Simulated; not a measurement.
# CmO2, PBE: a self-consistent calculation at fixed positions

Program: an electronic-structure code (development build), plane waves with its own PAW datasets. The cell is strained, with displaced atoms. It was generated, and needn't be a real material.

## Input

Lengths are in Å, energies in eV and positions fractional. Keys for the starting density, mixing and convergence are left out.

```yaml
crystal:
  lattice:
    - [-0.004511, 2.674169, 2.684707]
    - [2.720716, -0.006479, 2.686674]
    - [2.712328, 2.667748, 0.00191]
  atoms:
    - { symbol: Cm, position: [0.003888, 0.000709, 0.023052] }
    - { symbol: O, position: [0.235969, 0.26244, 0.240417] }
    - { symbol: O, position: [0.758159, 0.74328, 0.735726] }
kpoints:
  mp_grid: { grid: [6, 6, 6], shift: [0.5, 0.5, 0.0] }
magnetization:
  spin_polarized: false
scf:
  occupations: { method: fermi_dirac }
  lower_state_search: "off"
hamiltonian:
  pseudopotentials: { kind: paw }
  xc: pbe
basis:
  ecutwfc: 420
```

## Result

- Free energy: -17329.0523 eV per cell, -5776.3508 eV per atom (its zero depends on the PAW datasets)
- Energy extrapolated to zero smearing: -17328.8472 eV per cell
- Valence electrons: 30
- k-points at the start of the run: 108
- Spin: not polarised

Electrons near each atom are the smooth valence density's integral over a sphere (radii in Å: Cm 1.40, O 0.95). The spheres may overlap, only waves up to 11 Å⁻¹ are summed, and the values aren't ionic charges.

| Atom | Electrons |
|---|---|
| Cm 1 | 15.60 |
| O 2 | 5.66 |
| O 3 | 5.66 |

Long-wave Fourier components of the smooth valence density, as the integral over the cell of the density times exp(-iG·r), in electrons:

| h k l | d, Å | Re | Im |
|---|---|---|---|
| 0 1 0 | 3.115 | 9.40 | -0.03 |
| 1 0 0 | 3.112 | 10.6 | -0.23 |
| 1 1 1 | 3.105 | 9.82 | -1.70 |
| 0 0 1 | 3.103 | 9.67 | -1.43 |
| 0 1 1 | 2.719 | 0.12 | -1.77 |
| 1 1 0 | 2.685 | 0.14 | -0.25 |
| 1 0 1 | 2.674 | 0.05 | -2.20 |
| 1 2 1 | 1.912 | 10.5 | -0.55 |
| 1 -1 0 | 1.911 | 10.5 | 0.10 |
| 1 0 -1 | 1.909 | 10.5 | 0.27 |
| 1 1 2 | 1.902 | 10.2 | -0.69 |
| 0 1 -1 | 1.895 | 10.3 | 0.16 |
| 2 1 1 | 1.895 | 10.3 | -0.43 |
| 0 2 1 | 1.638 | 3.97 | -0.50 |

This state isn't known to be the ground state. Spin polarisation was switched off, and a magnetic state may lie much lower.
